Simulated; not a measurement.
# AuMg2, PBE: a self-consistent calculation at fixed positions

Program: an electronic-structure code (development build), plane waves with its own PAW datasets. The cell is a known structure type with other elements put in, then strained and with its atoms displaced. It was generated, and needn't be a real material.

## Input

Lengths are in Å, energies in eV and positions fractional. Keys for the starting density, mixing and convergence are left out.

```yaml
crystal:
  lattice:
    - [-0.074576, 3.187371, 2.997135]
    - [3.073413, -0.109806, 3.032364]
    - [3.118152, 3.267338, -0.154544]
  atoms:
    - { symbol: Au, position: [0.958126, 0.012804, 0.988716] }
    - { symbol: Mg, position: [0.267842, 0.215036, 0.236487] }
    - { symbol: Mg, position: [0.752776, 0.778182, 0.729206] }
kpoints:
  mp_grid: { grid: [5, 5, 5], shift: [0.0, 0.5, 0.0] }
magnetization:
  spin_polarized: false
scf:
  occupations: { method: fermi_dirac }
  lower_state_search: "off"
hamiltonian:
  pseudopotentials: { kind: paw }
  xc: pbe
basis:
  ecutwfc: 420
```

## Result

- Free energy: -16997.9080 eV per cell, -5665.9693 eV per atom (its zero depends on the PAW datasets)
- Energy extrapolated to zero smearing: -16997.8834 eV per cell
- Valence electrons: 39
- k-points at the start of the run: 63
- Spin: not polarised

Electrons near each atom are the smooth valence density's integral over a sphere (radii in Å: Au 1.40, Mg 1.40). The spheres may overlap, only waves up to 11 Å⁻¹ are summed, and the values aren't ionic charges.

| Atom | Electrons |
|---|---|
| Au 1 | 18.01 |
| Mg 2 | 9.08 |
| Mg 3 | 9.09 |

Long-wave Fourier components of the smooth valence density, as its integral over the cell times exp(-iG·r), in electrons:

| h k l | d, Å | Re | Im |
|---|---|---|---|
| 0 0 1 | 3.764 | 13.5 | 0.94 |
| 0 1 0 | 3.688 | 16.7 | -1.04 |
| 1 0 0 | 3.641 | 12.3 | 3.62 |
| 1 1 1 | 3.524 | 10.9 | 3.23 |
| 1 0 1 | 3.278 | -2.76 | 3.53 |
| 0 1 1 | 3.131 | -1.92 | -1.95 |
| 1 1 0 | 3.086 | -2.34 | 2.82 |
| 0 1 -1 | 2.317 | 20.8 | -2.37 |
| 1 -1 0 | 2.277 | 20.0 | 1.84 |
| 1 1 2 | 2.252 | 20.0 | 4.77 |
| 1 0 -1 | 2.242 | 20.3 | -0.51 |
| 2 1 1 | 2.183 | 19.0 | 3.96 |
| 1 2 1 | 2.157 | 19.1 | 2.34 |
| 1 0 2 | 1.992 | 7.38 | 2.92 |

This state isn't known to be the ground state.
